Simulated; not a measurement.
# O6Ge2Pt2, r2SCAN: a self-consistent calculation at fixed positions

Program: an electronic-structure code (development build), plane waves with its own PAW datasets. The cell is a known structure type with other elements put in, at an estimated volume, with no exact symmetry. It was generated, and needn't be a real material.

## Input

Lengths are in Å, energies in eV and positions fractional. Keys for the starting density, mixing and convergence are left out.

```yaml
crystal:
  lattice:
    - [4.8898656, 0.0037363, 0.00088465]
    - [0.00657887, 8.58094779, 0.01400003]
    - [0.00054067, 0.00486102, 2.97492505]
  atoms:
    - { symbol: O, position: [0.848304, 0.256125, 0.972668] }
    - { symbol: O, position: [0.119739, 0.756965, 0.993454] }
    - { symbol: O, position: [0.274356, 0.09267, 0.474629] }
    - { symbol: O, position: [0.709376, 0.912659, 0.493851] }
    - { symbol: O, position: [0.292946, 0.413481, 0.533091] }
    - { symbol: O, position: [0.71967, 0.590989, 0.5215] }
    - { symbol: Ge, position: [0.070252, 0.254178, 0.520949] }
    - { symbol: Ge, position: [0.916621, 0.746734, 0.484032] }
    - { symbol: Pt, position: [0.498092, 0.994786, 0.969736] }
    - { symbol: Pt, position: [0.520921, 0.499808, 0.98641] }
kpoints:
  mp_grid: { grid: [4, 2, 6], shift: [0.5, 0.0, 0.0] }
magnetization:
  spin_polarized: false
scf:
  occupations: { method: cold, width: 0.2356 }
  lower_state_search: "off"
hamiltonian:
  pseudopotentials: { kind: paw }
  xc: r2scan
basis:
  ecutwfc: 500
```

## Result

- Free energy: -37083.8281 eV per cell, -3708.3828 eV per atom (its zero depends on the PAW datasets)
- Energy extrapolated to zero smearing: -37083.8281 eV per cell
- Valence electrons: 100
- k-points at the start of the run: 24
- Spin: not polarised

Electrons near each atom are the smooth valence density's integral over a sphere (radii in Å: O 0.95, Ge 1.40, Pt 1.40). The spheres may overlap, only waves up to 11 Å⁻¹ are summed, and the values aren't ionic charges.

| Atom | Electrons |
|---|---|
| O 1 | 5.74 |
| O 2 | 5.77 |
| O 3 | 5.87 |
| O 4 | 5.92 |
| O 5 | 5.88 |
| O 6 | 6.02 |
| Ge 7 | 14.78 |
| Ge 8 | 15.17 |
| Pt 9 | 17.44 |
| Pt 10 | 17.58 |

Long-wave Fourier components of the smooth valence density, as its integral over the cell times exp(-iG·r), in electrons:

| h k l | d, Å | Re | Im |
|---|---|---|---|
| 0 1 0 | 8.581 | -0.61 | 0.50 |
| 1 0 0 | 4.890 | -6.12 | 3.25 |
| 0 2 0 | 4.290 | 3.94 | 1.61 |
| 1 1 0 | 4.251 | -13.3 | -2.40 |
| 1 -1 0 | 4.246 | 12.8 | -2.11 |
| 1 2 0 | 3.228 | -47.5 | -0.73 |
| 1 -2 0 | 3.223 | -48.1 | 0.90 |
| 0 0 1 | 2.975 | -5.88 | 4.88 |
| 0 3 0 | 2.860 | 0.97 | 1.00 |
| 0 1 1 | 2.814 | 2.75 | -0.57 |
| 0 1 -1 | 2.808 | -2.21 | 1.27 |
| 1 0 1 | 2.542 | -24.7 | -1.05 |
| 1 0 -1 | 2.541 | -25.0 | 2.73 |
| 1 3 0 | 2.471 | -11.4 | -1.05 |

This state isn't known to be the ground state.
